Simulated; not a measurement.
# Ni4Gd2, r2SCAN: a self-consistent calculation at fixed positions

Program: an electronic-structure code (development build), plane waves with its own PAW datasets. The cell is a known structure type with other elements put in, then strained and with its atoms displaced. It was generated, and needn't be a real material.

## Input

Lengths are in Å, energies in eV and positions fractional. Keys for the starting density, mixing and convergence are left out.

```yaml
crystal:
  lattice:
    - [-0.087832, 3.754293, 3.475792]
    - [3.743297, -0.136487, 3.524447]
    - [3.60627, 3.66592, 0.000541]
  atoms:
    - { symbol: Ni, position: [0.634784, 0.623993, 0.623592] }
    - { symbol: Ni, position: [0.142988, 0.622046, 0.61856] }
    - { symbol: Ni, position: [0.632163, 0.624677, 0.11753] }
    - { symbol: Ni, position: [0.616619, 0.139046, 0.621957] }
    - { symbol: Gd, position: [0.006283, 0.000388, 0.989733] }
    - { symbol: Gd, position: [0.252456, 0.250812, 0.247919] }
kpoints:
  mp_grid: { grid: [4, 4, 4], shift: [0.5, 0.0, 0.5] }
magnetization:
  spin_polarized: false
scf:
  occupations: { method: fermi_dirac }
  lower_state_search: standard
hamiltonian:
  pseudopotentials: { kind: paw }
  xc: r2scan
basis:
  ecutwfc: 500
```

## Result

- Free energy: -42059.2208 eV per cell, -7009.8701 eV per atom (its zero depends on the PAW datasets)
- Energy extrapolated to zero smearing: -42059.0225 eV per cell
- Valence electrons: 108
- k-points at the start of the run: 32
- Spin: not polarised

Electrons near each atom are the smooth valence density's integral over a sphere (radii in Å: Ni 1.38, Gd 1.40). The spheres may overlap, only waves up to 11 Å⁻¹ are summed, and the values aren't ionic charges.

| Atom | Electrons |
|---|---|
| Ni 1 | 17.67 |
| Ni 2 | 17.66 |
| Ni 3 | 17.67 |
| Ni 4 | 17.64 |
| Gd 5 | 15.99 |
| Gd 6 | 15.99 |

Long-wave Fourier components of the smooth valence density, as its integral over the cell times exp(-iG·r), in electrons:

| h k l | d, Å | Re | Im |
|---|---|---|---|
| 0 1 0 | 4.344 | -10.0 | 7.38 |
| 1 0 0 | 4.266 | -9.56 | 7.51 |
| 1 1 1 | 4.145 | -8.82 | -8.17 |
| 0 0 1 | 4.143 | -8.79 | 9.33 |
| 1 0 1 | 3.773 | 1.34 | 0.37 |
| 0 1 1 | 3.713 | 1.38 | 0.64 |
| 1 1 0 | 3.499 | 0.45 | -0.30 |
| 1 -1 0 | 2.729 | 19.5 | -2.07 |
| 0 1 -1 | 2.582 | 18.3 | 0.83 |
| 1 1 2 | 2.571 | 18.1 | 0.53 |
| 1 2 1 | 2.563 | 18.2 | 1.51 |
| 2 1 1 | 2.550 | 18.2 | 3.00 |
| 1 0 -1 | 2.530 | 18.0 | 1.40 |
| 1 -1 1 | 2.305 | 25.5 | -23.2 |

This state isn't known to be the ground state.
